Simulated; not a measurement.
# TbO2, r2SCAN: a self-consistent calculation at fixed positions

Program: an electronic-structure code (development build), plane waves with its own PAW datasets. The cell is a known structure type with other elements put in, at an estimated volume. It was generated, and needn't be a real material.

## Input

Lengths are in Å, energies in eV and positions fractional. Keys for the starting density, mixing and convergence are left out.

```yaml
crystal:
  lattice:
    - [0.0, 2.63489244, 2.63489244]
    - [2.63489244, 0.0, 2.63489244]
    - [2.63489244, 2.63489244, 0.0]
  atoms:
    - { symbol: Tb, position: [0.0, 0.0, 0.0], spin: 7.0 }
    - { symbol: O, position: [0.25, 0.25, 0.25] }
    - { symbol: O, position: [0.75, 0.75, 0.75] }
kpoints:
  mp_grid: { grid: [6, 6, 6], shift: [0.0, 0.0, 0.0] }
magnetization:
  spin_polarized: true
scf:
  occupations: { method: gaussian, width: 0.0492 }
hamiltonian:
  pseudopotentials: { kind: paw }
  xc: r2scan
basis:
  ecutwfc: 500
```

## Result

- Free energy: -11099.0262 eV per cell, -3699.6754 eV per atom (its zero depends on the PAW datasets)
- Energy extrapolated to zero smearing: -11099.0262 eV per cell
- Valence electrons: 31
- k-points at the start of the run: 16
- Spin: collinear
- Total spin moment of the cell: about 7.0 μB

Electrons near each atom are the smooth valence density's integral over a sphere (radii in Å: Tb 1.40, O 0.95). The spheres may overlap, only waves up to 11 Å⁻¹ are summed, and the values aren't ionic charges. The spin moments are the program's own, from other spheres that don't overlap.

| Atom | Electrons | Spin moment, μB |
|---|---|---|
| Tb 1 | 16.82 | 6.40 |
| O 2 | 5.74 | 0.27 |
| O 3 | 5.74 | 0.27 |

Long-wave Fourier components of the smooth valence density, as its integral over the cell times exp(-iG·r), in electrons:

| h k l | d, Å | Re | Im |
|---|---|---|---|
| 0 0 1 | 3.042 | 11.5 | 0.00 |
| 0 1 0 | 3.042 | 11.5 | 0.00 |
| 1 0 0 | 3.042 | 11.5 | 0.00 |
| 1 1 1 | 3.042 | 11.5 | 0.00 |
| 0 1 1 | 2.635 | 1.87 | 0.00 |
| 1 0 1 | 2.635 | 1.87 | 0.00 |
| 1 1 0 | 2.635 | 1.87 | 0.00 |
| 0 1 -1 | 1.863 | 12.2 | 0.00 |
| 1 0 -1 | 1.863 | 12.2 | 0.00 |
| 1 1 2 | 1.863 | 12.2 | 0.00 |
| 1 -1 0 | 1.863 | 12.2 | 0.00 |
| 1 2 1 | 1.863 | 12.2 | 0.00 |
| 2 1 1 | 1.863 | 12.2 | 0.00 |
| 0 1 2 | 1.589 | 5.06 | 0.00 |

This state isn't known to be the ground state. An open f shell has many self-consistent states, and a run often ends in a higher one.
